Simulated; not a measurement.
# Rh2, r2SCAN: a self-consistent calculation at fixed positions

Program: an electronic-structure code (development build), plane waves with its own PAW datasets. The system is an isolated atom, molecule or cluster in a periodic box.

## Input

Lengths are in Å, energies in eV and positions fractional. Keys for the starting density, mixing and convergence are left out.

```yaml
crystal:
  lattice:
    - [13.333838, 0.0, 0.0]
    - [0.0, 12.58325, 0.0]
    - [0.0, 0.0, 13.019539]
  atoms:
    - { symbol: Rh, position: [0.140651, 0.612001, 0.834379] }
    - { symbol: Rh, position: [0.977791, 0.757327, 0.730026] }
kpoints:
  mp_grid: { grid: [1, 1, 1], shift: [0.0, 0.0, 0.0] }
magnetization:
  spin_polarized: false
scf:
  occupations: { method: fermi_dirac, width: 0.0114 }
  lower_state_search: "off"
hamiltonian:
  pseudopotentials: { kind: paw }
  xc: r2scan
basis:
  ecutwfc: 500
```

## Result

- Free energy: -12818.3740 eV per cell, -6409.1870 eV per atom (its zero depends on the PAW datasets)
- Energy extrapolated to zero smearing: -12818.3614 eV per cell
- Valence electrons: 34
- k-points at the start of the run: 1
- Spin: not polarised

Electrons near each atom are the smooth valence density's integral over a sphere (radii in Å: Rh 1.40). The spheres may overlap, only waves up to 11 Å⁻¹ are summed, and the values aren't ionic charges.

| Atom | Electrons |
|---|---|
| Rh 1 | 15.78 |
| Rh 2 | 15.78 |

Long-wave Fourier components of the smooth valence density, as its integral over the cell times exp(-iG·r), in electrons:

| h k l | d, Å | Re | Im |
|---|---|---|---|
| 1 0 0 | 13.334 | 26.9 | -10.5 |
| 0 0 1 | 13.020 | 6.30 | 30.7 |
| 0 1 0 | 12.583 | -11.8 | 27.2 |
| 1 0 1 | 9.315 | 11.7 | 18.1 |
| 1 0 -1 | 9.315 | -5.36 | -31.3 |
| 1 1 0 | 9.152 | -1.23 | 32.1 |
| 1 -1 0 | 9.152 | -12.9 | -13.0 |
| 0 1 1 | 9.048 | -31.2 | -6.59 |
| 0 1 -1 | 9.048 | 18.7 | 13.1 |
| 1 1 1 | 7.487 | -28.7 | 4.75 |
| 1 1 -1 | 7.487 | 29.4 | 7.21 |
| 1 -1 1 | 7.487 | 4.79 | -7.22 |
| 1 -1 -1 | 7.487 | -21.1 | 13.8 |
| 2 0 0 | 6.667 | 11.8 | -10.9 |

This state isn't known to be the ground state.
